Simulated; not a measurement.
# Rh2Nb6, r2SCAN: a self-consistent calculation at fixed positions

Program: an electronic-structure code (development build), plane waves with its own PAW datasets. The cell is a known structure type with other elements put in, at an estimated volume. It was generated, and needn't be a real material.

## Input

Lengths are in Å, energies in eV and positions fractional. Keys for the starting density, mixing and convergence are left out.

```yaml
crystal:
  lattice:
    - [5.14855946, 0.0, 0.0]
    - [0.0, 5.14855946, 0.0]
    - [0.0, 0.0, 5.14855946]
  atoms:
    - { symbol: Rh, position: [0.0, 0.0, 0.0] }
    - { symbol: Rh, position: [0.5, 0.5, 0.5] }
    - { symbol: Nb, position: [0.25, 0.0, 0.5] }
    - { symbol: Nb, position: [0.5, 0.75, 0.0] }
    - { symbol: Nb, position: [0.75, 0.0, 0.5] }
    - { symbol: Nb, position: [0.5, 0.25, 0.0] }
    - { symbol: Nb, position: [0.0, 0.5, 0.75] }
    - { symbol: Nb, position: [0.0, 0.5, 0.25] }
kpoints:
  mp_grid: { grid: [4, 4, 4], shift: [0.0, 0.0, 0.0] }
magnetization:
  spin_polarized: false
scf:
  occupations: { method: gaussian, width: 0.0162 }
  lower_state_search: "off"
hamiltonian:
  pseudopotentials: { kind: paw }
  xc: r2scan
basis:
  ecutwfc: 500
```

## Result

- Free energy: -40214.9078 eV per cell, -5026.8635 eV per atom (its zero depends on the PAW datasets)
- Energy extrapolated to zero smearing: -40214.9069 eV per cell
- Valence electrons: 112
- k-points at the start of the run: 10
- Spin: not polarised

Electrons near each atom are the smooth valence density's integral over a sphere (radii in Å: Rh 1.40, Nb 1.40). The spheres may overlap, only waves up to 11 Å⁻¹ are summed, and the values aren't ionic charges.

| Atom | Electrons |
|---|---|
| Rh 1 | 16.42 |
| Rh 2 | 16.42 |
| Nb 3 | 11.47 |
| Nb 4 | 11.47 |
| Nb 5 | 11.47 |
| Nb 6 | 11.47 |
| Nb 7 | 11.47 |
| Nb 8 | 11.47 |

Long-wave Fourier components of the smooth valence density, as its integral over the cell times exp(-iG·r), in electrons:

| h k l | d, Å | Re | Im |
|---|---|---|---|
| 0 1 1 | 3.641 | 8.23 | 0.00 |
| 0 1 -1 | 3.641 | 8.23 | 0.00 |
| 1 0 1 | 3.641 | 8.23 | 0.00 |
| 1 0 -1 | 3.641 | 8.23 | 0.00 |
| 1 1 0 | 3.641 | 8.23 | 0.00 |
| 1 -1 0 | 3.641 | 8.23 | 0.00 |
| 0 0 2 | 2.574 | 29.9 | 0.00 |
| 0 2 0 | 2.574 | 29.9 | 0.00 |
| 2 0 0 | 2.574 | 29.9 | 0.00 |
| 0 1 2 | 2.303 | 18.8 | 0.00 |
| 0 1 -2 | 2.303 | 18.8 | 0.00 |
| 0 2 1 | 2.303 | -18.8 | 0.00 |
| 0 2 -1 | 2.303 | -18.8 | 0.00 |
| 1 0 2 | 2.303 | -18.8 | 0.00 |

This state isn't known to be the ground state.
